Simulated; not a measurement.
# Li8Hg2Sn2Ag4, PBE: a self-consistent calculation at fixed positions

Program: an electronic-structure code (development build), plane waves with its own PAW datasets. The cell is a known structure type with other elements put in, then strained and with its atoms displaced. It was generated, and needn't be a real material.

## Input

Lengths are in Å, energies in eV and positions fractional. Keys for the starting density, mixing and convergence are left out.

```yaml
crystal:
  lattice:
    - [7.498784, -0.382165, 0.028418]
    - [-0.331532, 6.964537, -0.015513]
    - [0.023478, -0.014773, 6.195984]
  atoms:
    - { symbol: Li, position: [0.007761, 0.647172, 0.147636] }
    - { symbol: Li, position: [0.500927, 0.369203, 0.655311] }
    - { symbol: Hg, position: [0.002249, 0.647205, 0.519554] }
    - { symbol: Hg, position: [0.4898, 0.362675, 0.03417] }
    - { symbol: Li, position: [0.260506, 0.181574, 0.124049] }
    - { symbol: Li, position: [0.240748, 0.815531, 0.629952] }
    - { symbol: Li, position: [0.750531, 0.17978, 0.12818] }
    - { symbol: Li, position: [0.756314, 0.823107, 0.631722] }
    - { symbol: Sn, position: [0.003412, 0.341861, 0.026396] }
    - { symbol: Sn, position: [0.498694, 0.673735, 0.538793] }
    - { symbol: Ag, position: [0.249949, 0.157158, 0.494336] }
    - { symbol: Ag, position: [0.242904, 0.842383, 0.005544] }
    - { symbol: Ag, position: [0.757061, 0.158639, 0.510705] }
    - { symbol: Ag, position: [0.757891, 0.841944, 0.002807] }
    - { symbol: Li, position: [0.00836, 0.319868, 0.655231] }
    - { symbol: Li, position: [0.508439, 0.690802, 0.155285] }
kpoints:
  mp_grid: { grid: [3, 3, 3], shift: [0.0, 0.5, 0.0] }
magnetization:
  spin_polarized: false
scf:
  occupations: { method: fermi_dirac }
  lower_state_search: "off"
hamiltonian:
  pseudopotentials: { kind: paw }
  xc: pbe
basis:
  ecutwfc: 420
```

## Result

- Free energy: -71666.2806 eV per cell, -4479.1425 eV per atom (its zero depends on the PAW datasets)
- Energy extrapolated to zero smearing: -71666.1853 eV per cell
- Valence electrons: 168
- k-points at the start of the run: 14
- Spin: not polarised

Electrons near each atom are the smooth valence density's integral over a sphere (radii in Å: Li 1.40, Hg 1.40, Sn 1.40, Ag 1.40). The spheres may overlap, only waves up to 11 Å⁻¹ are summed, and the values aren't ionic charges.

| Atom | Electrons |
|---|---|
| Li 1 | 3.38 |
| Li 2 | 3.18 |
| Hg 3 | 18.67 |
| Hg 4 | 18.67 |
| Li 5 | 3.67 |
| Li 6 | 3.56 |
| Li 7 | 3.25 |
| Li 8 | 3.41 |
| Sn 9 | 12.37 |
| Sn 10 | 12.37 |
| Ag 11 | 18.00 |
| Ag 12 | 18.02 |
| Ag 13 | 18.00 |
| Ag 14 | 18.02 |
| Li 15 | 3.26 |
| Li 16 | 3.21 |

Long-wave Fourier components of the smooth valence density, as its integral over the cell times exp(-iG·r), in electrons:

| h k l | d, Å | Re | Im |
|---|---|---|---|
| 1 0 0 | 7.472 | 2.58 | -1.95 |
| 0 1 0 | 6.939 | 1.99 | 1.56 |
| 0 0 1 | 6.196 | 0.16 | -0.85 |
| 1 -1 0 | 5.354 | 1.96 | -5.79 |
| 1 1 0 | 4.852 | 0.35 | 7.73 |
| 1 0 1 | 4.787 | -12.0 | 0.45 |
| 1 0 -1 | 4.753 | -7.92 | -2.16 |
| 0 1 -1 | 4.631 | 5.18 | 8.01 |
| 0 1 1 | 4.612 | -7.99 | 8.73 |
| 1 -1 1 | 4.068 | 6.99 | -2.26 |
| 1 -1 -1 | 4.034 | 12.4 | 0.69 |
| 1 1 1 | 3.824 | 7.80 | 2.93 |
| 1 1 -1 | 3.817 | 6.12 | 0.97 |
| 2 0 0 | 3.736 | -9.52 | 2.15 |

This state isn't known to be the ground state.
